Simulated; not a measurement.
# Au, a composed functional: a self-consistent calculation at fixed positions

Program: an electronic-structure code (development build), plane waves with its own PAW datasets. The system is an isolated atom, molecule or cluster in a periodic box.

## Input

Lengths are in Å, energies in eV and positions fractional. Keys for the starting density, mixing and convergence are left out.

```yaml
crystal:
  lattice:
    - [10.982586, 0.0, 0.0]
    - [0.0, 9.218611, 0.0]
    - [0.0, 0.0, 9.158995]
  atoms:
    - { symbol: Au, position: [0.011427, 0.014969, 0.695793] }
kpoints:
  mp_grid: { grid: [1, 1, 1], shift: [0.0, 0.0, 0.0] }
magnetization:
  spin_polarized: false
scf:
  occupations: { method: fermi_dirac }
  lower_state_search: "off"
hamiltonian:
  pseudopotentials: { kind: paw }
  xc:
    exchange: { pbe: { weight: 1.0, kappa: 1.274, mu: 0.1138 } }
    correlation: pbe
basis:
  ecutwfc: 420
```

## Result

- Free energy: -12974.2029 eV per cell, -12974.2029 eV per atom (its zero depends on the PAW datasets)
- Energy extrapolated to zero smearing: -12974.1335 eV per cell
- Valence electrons: 19
- k-points at the start of the run: 1
- Spin: not polarised

Electrons near each atom are the smooth valence density's integral over a sphere (radii in Å: Au 1.40). The spheres may overlap, only waves up to 11 Å⁻¹ are summed, and the values aren't ionic charges.

| Atom | Electrons |
|---|---|
| Au 1 | 17.57 |

Long-wave Fourier components of the smooth valence density, as its integral over the cell times exp(-iG·r), in electrons:

| h k l | d, Å | Re | Im |
|---|---|---|---|
| 1 0 0 | 10.983 | 18.2 | -1.31 |
| 0 1 0 | 9.219 | 17.9 | -1.69 |
| 0 0 1 | 9.159 | -5.99 | 16.9 |
| 1 1 0 | 7.061 | 17.0 | -2.85 |
| 1 -1 0 | 7.061 | 17.3 | 0.38 |
| 1 0 1 | 7.034 | -4.58 | 16.6 |
| 1 0 -1 | 7.034 | -6.92 | -15.8 |
| 0 1 1 | 6.497 | -4.15 | 16.5 |
| 0 1 -1 | 6.497 | -7.15 | -15.4 |
| 1 1 1 | 5.592 | -2.84 | 16.1 |
| 1 1 -1 | 5.592 | -7.94 | -14.3 |
| 1 -1 1 | 5.592 | -5.80 | 15.3 |
| 1 -1 -1 | 5.592 | -5.12 | -15.5 |
| 2 0 0 | 5.491 | 16.1 | -2.33 |

This state isn't known to be the ground state.
